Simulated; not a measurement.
# Rb2KF6V, PBEsol +U: a self-consistent calculation at fixed positions

Program: an electronic-structure code (development build), plane waves with its own PAW datasets. The cell matches entry 1534153 of the Crystallography Open Database, at 1.006 times its volume per atom.

## Input

Lengths are in Å, energies in eV and positions fractional. Keys for the starting density, mixing and convergence are left out.

```yaml
crystal:
  lattice:
    - [0.0, 4.437018, 4.437018]
    - [4.437018, 0.0, 4.437018]
    - [4.437018, 4.437018, 0.0]
  atoms:
    - { symbol: Rb, position: [0.25, 0.25, 0.25] }
    - { symbol: Rb, position: [0.75, 0.75, 0.75] }
    - { symbol: K, position: [0.5, 0.5, 0.5] }
    - { symbol: F, position: [0.78, 0.22, 0.22] }
    - { symbol: F, position: [0.22, 0.78, 0.22] }
    - { symbol: F, position: [0.22, 0.78, 0.78] }
    - { symbol: F, position: [0.78, 0.22, 0.78] }
    - { symbol: F, position: [0.22, 0.22, 0.78] }
    - { symbol: F, position: [0.78, 0.78, 0.22] }
    - { symbol: V, position: [0.0, 0.0, 0.0] }
kpoints:
  mp_grid: { grid: [4, 4, 4], shift: [0.0, 0.0, 0.0] }
magnetization:
  spin_polarized: true
scf:
  occupations: { method: fermi_dirac }
hamiltonian:
  pseudopotentials: { kind: paw }
  xc: pbesol
  hubbard:
    projectors: all-electron-ortho-atomic
    sites: [{ species: V, l: d, u: 2.95, j: 0.48 }]
    double_counting: amf
basis:
  ecutwfc: 420
```

## Result

- Free energy: -15650.9854 eV per cell, -1565.0985 eV per atom (its zero depends on the PAW datasets)
- Energy extrapolated to zero smearing: -15650.9854 eV per cell
- Valence electrons: 82
- k-points at the start of the run: 36 (the crystal's symmetry wasn't imposed)
- Spin: collinear
- Total spin moment of the cell: about 2.0 μB

Electrons near each atom are the smooth valence density's integral over a sphere (radii in Å: Rb 1.40, K 1.40, F 0.96, V 1.40). The spheres may overlap, only waves up to 11 Å⁻¹ are summed, and the values aren't ionic charges. The spin moments are the program's own, from other spheres that don't overlap.

| Atom | Electrons | Spin moment, μB |
|---|---|---|
| Rb 1 | 7.44 | 0.00 |
| Rb 2 | 7.44 | 0.00 |
| K 3 | 7.95 | 0.00 |
| F 4 | 6.71 | 0.03 |
| F 5 | 6.71 | 0.03 |
| F 6 | 6.71 | 0.03 |
| F 7 | 6.71 | 0.03 |
| F 8 | 6.71 | 0.03 |
| F 9 | 6.71 | 0.03 |
| V 10 | 12.90 | 1.43 |

Eigenvalues of the Hubbard occupation matrices (spin up; spin down):

- V 10 3d: 0.11 0.20 0.20 0.99 0.99; 0.09 0.09 0.12 0.21 0.21

Long-wave Fourier components of the smooth valence density, as its integral over the cell times exp(-iG·r), in electrons:

| h k l | d, Å | Re | Im |
|---|---|---|---|
| 0 0 1 | 5.123 | 10.9 | 0.00 |
| 0 1 0 | 5.123 | 10.9 | 0.00 |
| 1 0 0 | 5.123 | 10.9 | 0.00 |
| 1 1 1 | 5.123 | 11.0 | 0.00 |
| 0 1 1 | 4.437 | 18.3 | 0.00 |
| 1 0 1 | 4.437 | 18.3 | 0.00 |
| 1 1 0 | 4.437 | 18.3 | 0.00 |
| 1 2 1 | 3.137 | 12.9 | 0.00 |
| 2 1 1 | 3.137 | 12.9 | 0.00 |
| 0 1 -1 | 3.137 | 12.8 | 0.00 |
| 1 0 -1 | 3.137 | 12.8 | 0.00 |
| 1 1 2 | 3.137 | 12.9 | 0.00 |
| 1 -1 0 | 3.137 | 12.8 | 0.00 |
| 0 1 2 | 2.676 | 1.35 | 0.00 |

This state isn't known to be the ground state.
